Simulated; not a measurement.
# O6B2Sc6, LDA: a self-consistent calculation at fixed positions

Program: an electronic-structure code (development build), plane waves with its own PAW datasets. The cell is a known structure type with other elements put in, at an estimated volume. It was generated, and needn't be a real material.

## Input

Lengths are in Å, energies in eV and positions fractional. Keys for the starting density, mixing and convergence are left out.

```yaml
crystal:
  lattice:
    - [8.500897, 0.0, 0.0]
    - [-4.250448, 7.361997, 0.0]
    - [0.0, 0.0, 3.459934]
  atoms:
    - { symbol: O, position: [0.5695, 0.1593, 0.25] }
    - { symbol: O, position: [0.4102, 0.5695, 0.75] }
    - { symbol: O, position: [0.8407, 0.4102, 0.25] }
    - { symbol: O, position: [0.4305, 0.8407, 0.75] }
    - { symbol: O, position: [0.5898, 0.4305, 0.25] }
    - { symbol: O, position: [0.1593, 0.5898, 0.75] }
    - { symbol: B, position: [0.6667, 0.3333, 0.25] }
    - { symbol: B, position: [0.3334, 0.6667, 0.75] }
    - { symbol: Sc, position: [0.2963, 0.3551, 0.25] }
    - { symbol: Sc, position: [0.9412, 0.2963, 0.75] }
    - { symbol: Sc, position: [0.6449, 0.9412, 0.25] }
    - { symbol: Sc, position: [0.7037, 0.6449, 0.75] }
    - { symbol: Sc, position: [0.0588, 0.7037, 0.25] }
    - { symbol: Sc, position: [0.3551, 0.0588, 0.75] }
kpoints:
  mp_grid: { grid: [3, 3, 5], shift: [0.0, 0.0, 0.0] }
magnetization:
  spin_polarized: false
scf:
  occupations: { method: fermi_dirac }
  lower_state_search: "off"
hamiltonian:
  pseudopotentials: { kind: paw }
  xc: lda
basis:
  ecutwfc: 420
```

## Result

- Free energy: -16174.1050 eV per cell, -1155.2932 eV per atom (its zero depends on the PAW datasets)
- Energy extrapolated to zero smearing: -16173.8120 eV per cell
- Valence electrons: 108
- k-points at the start of the run: 15
- Spin: not polarised

Electrons near each atom are the smooth valence density's integral over a sphere (radii in Å: O 0.95, B 1.15, Sc 1.40). The spheres may overlap, only waves up to 11 Å⁻¹ are summed, and the values aren't ionic charges.

| Atom | Electrons |
|---|---|
| O 1 | 5.95 |
| O 2 | 5.95 |
| O 3 | 5.95 |
| O 4 | 5.95 |
| O 5 | 5.94 |
| O 6 | 5.95 |
| B 7 | 6.70 |
| B 8 | 6.70 |
| Sc 9 | 9.50 |
| Sc 10 | 9.50 |
| Sc 11 | 9.50 |
| Sc 12 | 9.50 |
| Sc 13 | 9.50 |
| Sc 14 | 9.50 |

Long-wave Fourier components of the smooth valence density, as its integral over the cell times exp(-iG·r), in electrons:

| h k l | d, Å | Re | Im |
|---|---|---|---|
| 0 1 0 | 7.362 | -15.6 | 0.00 |
| 1 0 0 | 7.362 | -15.6 | 0.00 |
| 1 -1 0 | 7.362 | -15.6 | 0.00 |
| 1 1 0 | 4.250 | -9.23 | 0.00 |
| 1 -2 0 | 4.250 | -9.23 | 0.00 |
| 2 -1 0 | 4.250 | -9.23 | 0.00 |
| 0 2 0 | 3.681 | -0.26 | 0.00 |
| 2 0 0 | 3.681 | -0.26 | 0.00 |
| 2 -2 0 | 3.681 | -0.26 | 0.00 |
| 0 1 1 | 3.131 | -12.1 | 0.00 |
| 0 1 -1 | 3.131 | 12.1 | 0.00 |
| 1 0 1 | 3.131 | 12.1 | 0.00 |
| 1 0 -1 | 3.131 | -12.1 | 0.00 |
| 1 -1 1 | 3.131 | -12.1 | 0.00 |

This state isn't known to be the ground state.
